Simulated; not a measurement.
# SrGaHB, r2SCAN: a self-consistent calculation at fixed positions

Program: an electronic-structure code (development build), plane waves with its own PAW datasets. The cell is a known structure type with other elements put in, at an estimated volume. It was generated, and needn't be a real material.

## Input

Lengths are in Å, energies in eV and positions fractional. Keys for the starting density, mixing and convergence are left out.

```yaml
crystal:
  lattice:
    - [2.010677, 3.482594, 0.0]
    - [-2.010677, 3.482594, 0.0]
    - [0.0, 0.0, 4.80333]
  atoms:
    - { symbol: Sr, position: [0.0, 0.0, 0.0] }
    - { symbol: Ga, position: [0.6667, 0.6666, 0.5494] }
    - { symbol: H, position: [0.6667, 0.6666, 0.9031] }
    - { symbol: B, position: [0.3333, 0.3334, 0.4444] }
kpoints:
  mp_grid: { grid: [5, 5, 4], shift: [0.0, 0.0, 0.5] }
magnetization:
  spin_polarized: false
scf:
  occupations: { method: fermi_dirac, width: 0.1185 }
  lower_state_search: "off"
hamiltonian:
  pseudopotentials: { kind: paw }
  xc: r2scan
basis:
  ecutwfc: 500
```

## Result

- Free energy: -7517.7965 eV per cell, -1879.4491 eV per atom (its zero depends on the PAW datasets)
- Energy extrapolated to zero smearing: -7517.7294 eV per cell
- Valence electrons: 27
- k-points at the start of the run: 30
- Spin: not polarised

Electrons near each atom are the smooth valence density's integral over a sphere (radii in Å: Sr 1.40, Ga 1.40, H 0.66, B 1.15). The spheres may overlap, only waves up to 11 Å⁻¹ are summed, and the values aren't ionic charges.

| Atom | Electrons |
|---|---|
| Sr 1 | 8.05 |
| Ga 2 | 12.12 |
| H 3 | 0.71 |
| B 4 | 2.38 |

Long-wave Fourier components of the smooth valence density, as its integral over the cell times exp(-iG·r), in electrons:

| h k l | d, Å | Re | Im |
|---|---|---|---|
| 0 0 1 | 4.803 | -4.95 | 3.06 |
| 0 1 0 | 3.483 | -0.74 | 7.67 |
| 1 1 0 | 3.483 | -0.73 | -7.68 |
| 1 0 0 | 3.483 | -0.73 | 7.68 |
| 0 1 1 | 2.820 | 5.67 | -7.09 |
| 0 1 -1 | 2.820 | 11.8 | -4.43 |
| 1 0 1 | 2.820 | 5.67 | -7.09 |
| 1 0 -1 | 2.820 | 11.8 | -4.44 |
| 1 1 1 | 2.820 | 11.8 | 4.44 |
| 1 1 -1 | 2.820 | 5.67 | 7.09 |
| 0 0 2 | 2.402 | 10.6 | -3.50 |
| 1 2 0 | 2.011 | 10.1 | 0.00 |
| 1 -1 0 | 2.011 | 10.1 | 0.00 |
| 2 1 0 | 2.011 | 10.1 | 0.00 |

This state isn't known to be the ground state.
